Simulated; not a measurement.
# K4Pb2Cd2, PBE: a self-consistent calculation at fixed positions

Program: an electronic-structure code (development build), plane waves with its own PAW datasets. The cell is strained, with displaced atoms. It was generated, and needn't be a real material.

## Input

Lengths are in Å, energies in eV and positions fractional. Keys for the starting density, mixing and convergence are left out.

```yaml
crystal:
  lattice:
    - [-6.470124, 0.00137, 0.002573]
    - [-0.00127, -4.312532, 5.488783]
    - [-0.003095, 4.305971, 5.483631]
  atoms:
    - { symbol: K, position: [0.746021, 0.313353, 0.02403] }
    - { symbol: K, position: [0.242657, 0.006039, 0.311644] }
    - { symbol: K, position: [0.744825, 0.966399, 0.682392] }
    - { symbol: K, position: [0.249045, 0.684509, 0.951626] }
    - { symbol: Pb, position: [0.756082, 0.771378, 0.234592] }
    - { symbol: Pb, position: [0.246834, 0.228458, 0.788807] }
    - { symbol: Cd, position: [0.013036, 0.5002, 0.501063] }
    - { symbol: Cd, position: [0.507185, 0.508392, 0.490715] }
kpoints:
  mp_grid: { grid: [3, 3, 3], shift: [0.5, 0.0, 0.5] }
magnetization:
  spin_polarized: false
scf:
  occupations: { method: fermi_dirac }
  lower_state_search: "off"
hamiltonian:
  pseudopotentials: { kind: paw }
  xc: pbe
basis:
  ecutwfc: 420
```

## Result

- Free energy: -46474.2097 eV per cell, -5809.2762 eV per atom (its zero depends on the PAW datasets)
- Energy extrapolated to zero smearing: -46474.1959 eV per cell
- Valence electrons: 104
- k-points at the start of the run: 14
- Spin: not polarised

Electrons near each atom are the smooth valence density's integral over a sphere (radii in Å: K 1.40, Pb 1.40, Cd 1.40). The spheres may overlap, only waves up to 11 Å⁻¹ are summed, and the values aren't ionic charges.

| Atom | Electrons |
|---|---|
| K 1 | 7.83 |
| K 2 | 7.83 |
| K 3 | 7.83 |
| K 4 | 7.83 |
| Pb 5 | 12.12 |
| Pb 6 | 12.09 |
| Cd 7 | 18.72 |
| Cd 8 | 18.71 |

Long-wave Fourier components of the smooth valence density, as its integral over the cell times exp(-iG·r), in electrons:

| h k l | d, Å | Re | Im |
|---|---|---|---|
| 0 1 0 | 6.782 | -24.1 | 2.25 |
| 0 0 1 | 6.774 | -23.5 | -0.21 |
| 1 0 0 | 6.470 | 0.62 | -0.67 |
| 0 1 1 | 5.486 | 42.2 | -3.18 |
| 1 1 0 | 4.682 | -10.3 | 0.03 |
| 1 -1 0 | 4.681 | 10.8 | 1.08 |
| 1 0 1 | 4.681 | 11.7 | -0.49 |
| 1 0 -1 | 4.677 | -11.8 | -1.36 |
| 0 1 -1 | 4.309 | 7.00 | -3.24 |
| 1 1 1 | 4.186 | -0.80 | -1.35 |
| 1 -1 -1 | 4.183 | 1.99 | -0.31 |
| 1 -1 1 | 3.587 | -17.7 | -3.36 |
| 1 1 -1 | 3.586 | 16.8 | 1.38 |
| 0 2 0 | 3.391 | 15.7 | 0.18 |

This state isn't known to be the ground state.
